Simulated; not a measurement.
# K3AuIn3Si2, PBE: a self-consistent calculation at fixed positions

Program: an electronic-structure code (development build), plane waves with its own PAW datasets. The cell is a known structure type with other elements put in, at an estimated volume. It was generated, and needn't be a real material.

## Input

Lengths are in Å, energies in eV and positions fractional. Keys for the starting density, mixing and convergence are left out.

```yaml
crystal:
  lattice:
    - [7.869625, 0.0, 0.0]
    - [-3.934812, 6.8153, 0.0]
    - [0.0, 0.0, 4.756006]
  atoms:
    - { symbol: K, position: [0.4197, 0.0, 0.5] }
    - { symbol: K, position: [0.5803, 0.5803, 0.5] }
    - { symbol: K, position: [0.0, 0.4197, 0.5] }
    - { symbol: Au, position: [0.0, 0.0, 0.5] }
    - { symbol: In, position: [0.7512, 0.0, 0.0] }
    - { symbol: In, position: [0.2488, 0.2488, 0.0] }
    - { symbol: In, position: [0.0, 0.7512, 0.0] }
    - { symbol: Si, position: [0.3333, 0.6667, 0.0] }
    - { symbol: Si, position: [0.6667, 0.3333, 0.0] }
kpoints:
  mp_grid: { grid: [3, 3, 4], shift: [0.0, 0.0, 0.5] }
magnetization:
  spin_polarized: false
scf:
  occupations: { method: cold, width: 0.0209 }
  lower_state_search: "off"
hamiltonian:
  pseudopotentials: { kind: paw }
  xc: pbe
basis:
  ecutwfc: 420
```

## Result

- Free energy: -35827.0795 eV per cell, -3980.7866 eV per atom (its zero depends on the PAW datasets)
- Energy extrapolated to zero smearing: -35827.0789 eV per cell
- Valence electrons: 93
- k-points at the start of the run: 8
- Spin: not polarised

Electrons near each atom are the smooth valence density's integral over a sphere (radii in Å: K 1.40, Au 1.40, In 1.40, Si 1.40). The spheres may overlap, only waves up to 11 Å⁻¹ are summed, and the values aren't ionic charges.

| Atom | Electrons |
|---|---|
| K 1 | 7.89 |
| K 2 | 7.89 |
| K 3 | 7.89 |
| Au 4 | 17.75 |
| In 5 | 11.35 |
| In 6 | 11.35 |
| In 7 | 11.35 |
| Si 8 | 2.93 |
| Si 9 | 2.93 |

Long-wave Fourier components of the smooth valence density, as its integral over the cell times exp(-iG·r), in electrons:

| h k l | d, Å | Re | Im |
|---|---|---|---|
| 0 1 0 | 6.815 | 19.8 | 0.00 |
| 1 0 0 | 6.815 | 19.8 | 0.00 |
| 1 -1 0 | 6.815 | 19.8 | 0.00 |
| 0 0 1 | 4.756 | -0.61 | 0.00 |
| 1 1 0 | 3.935 | 1.61 | 7.02 |
| 2 -1 0 | 3.935 | 1.61 | -7.02 |
| 1 -2 0 | 3.935 | 1.61 | 7.02 |
| 0 1 1 | 3.900 | -2.13 | 0.00 |
| 0 1 -1 | 3.900 | -2.13 | 0.00 |
| 1 0 1 | 3.900 | -2.13 | 0.00 |
| 1 0 -1 | 3.900 | -2.13 | 0.00 |
| 1 -1 1 | 3.900 | -2.13 | 0.00 |
| 1 -1 -1 | 3.900 | -2.13 | 0.00 |
| 0 2 0 | 3.408 | 14.7 | 0.00 |

This state isn't known to be the ground state.
